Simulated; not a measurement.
# SBeO4, a composed functional: a self-consistent calculation at fixed positions

Program: an electronic-structure code (development build), plane waves with its own PAW datasets. The cell is strained, with displaced atoms. It was generated, and needn't be a real material.

## Input

Lengths are in Å, energies in eV and positions fractional. Keys for the starting density, mixing and convergence are left out.

```yaml
crystal:
  lattice:
    - [0.015137, 4.474677, -0.006621]
    - [4.543154, 0.015137, 0.025068]
    - [2.259884, 2.249995, -3.609806]
  atoms:
    - { symbol: S, position: [0.004049, 0.991418, 0.997056] }
    - { symbol: Be, position: [0.769493, 0.216076, 0.497727] }
    - { symbol: O, position: [0.357352, 0.001194, 0.736983] }
    - { symbol: O, position: [0.003692, 0.107208, 0.251883] }
    - { symbol: O, position: [0.886727, 0.259689, 0.735899] }
    - { symbol: O, position: [0.752203, 0.627508, 0.263705] }
kpoints:
  mp_grid: { grid: [3, 3, 3], shift: [0, 0, 0] }
magnetization:
  spin_polarized: false
scf:
  occupations: { method: fermi_dirac }
hamiltonian:
  pseudopotentials: { kind: paw }
  xc: { preset: r2scan0, exx: 0.167 }
basis:
  ecutwfc: 500
```

## Result

The hybrid ran on the mesh above. Its free energy and density were then corrected to a 5×5×5 mesh, by adding the change that an r2SCAN run showed between the two meshes.

- Free energy: -3272.7846 eV per cell, -545.4641 eV per atom (its zero depends on the PAW datasets)
- Valence electrons: 32
- k-points at the start of the run: 14
- Spin: not polarised

Electrons near each atom are the smooth valence density's integral over a sphere (radii in Å: S 1.32, Be 1.31, O 0.95). The spheres may overlap, only waves up to 11 Å⁻¹ are summed, and the values aren't ionic charges.

| Atom | Electrons |
|---|---|
| S 1 | 9.06 |
| Be 2 | 5.16 |
| O 3 | 6.04 |
| O 4 | 6.01 |
| O 5 | 5.91 |
| O 6 | 5.94 |

Long-wave Fourier components of the smooth valence density, as the integral over the cell of the density times exp(-iG·r), in electrons:

| h k l | d, Å | Re | Im |
|---|---|---|---|
| 0 1 0 | 3.867 | 8.39 | -5.20 |
| 0 1 1 | 3.829 | 8.25 | 5.38 |
| 1 0 1 | 3.811 | 8.32 | -5.59 |
| 1 0 0 | 3.801 | 8.89 | 4.93 |
| 0 0 1 | 3.619 | 0.85 | 0.02 |
| 1 1 1 | 3.199 | 3.22 | 0.71 |
| 1 -1 0 | 3.177 | 2.74 | -0.78 |
| 1 1 0 | 2.403 | 1.61 | -10.9 |
| 1 -1 1 | 2.399 | 1.58 | -10.7 |
| 1 1 2 | 2.390 | 0.88 | 10.6 |
| 1 -1 -1 | 2.376 | 1.65 | 10.5 |
| 0 2 1 | 2.271 | -6.00 | -0.04 |
| 2 0 1 | 2.237 | -5.30 | -1.00 |
| 0 1 -1 | 2.140 | -2.89 | -2.59 |

This state isn't known to be the ground state.
